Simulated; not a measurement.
# Pb2CrSeO6, r2SCAN: a self-consistent calculation at fixed positions

Program: an electronic-structure code (development build), plane waves with its own PAW datasets. The cell is a known structure type with other elements put in, at an estimated volume. It was generated, and needn't be a real material.

## Input

Lengths are in Å, energies in eV and positions fractional. Keys for the starting density, mixing and convergence are left out.

```yaml
crystal:
  lattice:
    - [-2.7715622, 2.7715622, 3.91840437]
    - [2.7715622, -2.7715622, 3.91840437]
    - [2.7715622, 2.7715622, -3.91840437]
  atoms:
    - { symbol: Pb, position: [0.25, 0.75, 0.5] }
    - { symbol: Pb, position: [0.75, 0.25, 0.5] }
    - { symbol: Cr, position: [0.0, 0.0, 0.0] }
    - { symbol: Se, position: [0.5, 0.5, 0.0] }
    - { symbol: O, position: [0.26145, 0.26145, 0.5229] }
    - { symbol: O, position: [0.26145, 0.73855, 0.0] }
    - { symbol: O, position: [0.73855, 0.73855, 0.4771] }
    - { symbol: O, position: [0.73855, 0.26145, 0.0] }
    - { symbol: O, position: [0.2596, 0.2596, 0.0] }
    - { symbol: O, position: [0.7404, 0.7404, 0.0] }
kpoints:
  mp_grid: { grid: [4, 4, 5], shift: [0.5, 0.5, 0.0] }
magnetization:
  spin_polarized: false
scf:
  occupations: { method: fermi_dirac }
  lower_state_search: "off"
hamiltonian:
  pseudopotentials: { kind: paw }
  xc: r2scan
basis:
  ecutwfc: 500
```

## Result

- Free energy: -36107.6043 eV per cell, -3610.7604 eV per atom (its zero depends on the PAW datasets)
- Energy extrapolated to zero smearing: -36107.4314 eV per cell
- Valence electrons: 94
- k-points at the start of the run: 26
- Spin: not polarised

Electrons near each atom are the smooth valence density's integral over a sphere (radii in Å: Pb 1.40, Cr 1.40, Se 1.40, O 0.95). The spheres may overlap, only waves up to 11 Å⁻¹ are summed, and the values aren't ionic charges.

| Atom | Electrons |
|---|---|
| Pb 1 | 11.78 |
| Pb 2 | 11.78 |
| Cr 3 | 13.60 |
| Se 4 | 16.61 |
| O 5 | 5.73 |
| O 6 | 5.73 |
| O 7 | 5.73 |
| O 8 | 5.73 |
| O 9 | 5.72 |
| O 10 | 5.72 |

Long-wave Fourier components of the smooth valence density, as its integral over the cell times exp(-iG·r), in electrons:

| h k l | d, Å | Re | Im |
|---|---|---|---|
| 0 1 0 | 4.526 | -3.74 | 0.00 |
| 0 1 -1 | 4.526 | -3.74 | 0.00 |
| 1 0 0 | 4.526 | -3.74 | 0.00 |
| 1 0 -1 | 4.526 | -3.74 | 0.00 |
| 0 0 1 | 3.920 | 14.5 | 0.00 |
| 1 -1 0 | 3.920 | 14.5 | 0.00 |
| 1 1 -1 | 3.918 | 14.5 | 0.00 |
| 1 -1 1 | 2.772 | 24.1 | 0.00 |
| 1 -1 -1 | 2.772 | 24.1 | 0.00 |
| 0 2 -1 | 2.771 | 24.1 | 0.00 |
| 1 1 0 | 2.771 | 24.1 | 0.00 |
| 1 1 -2 | 2.771 | 24.1 | 0.00 |
| 2 0 -1 | 2.771 | 24.1 | 0.00 |
| 2 -1 0 | 2.364 | -0.63 | 0.00 |

This state isn't known to be the ground state.
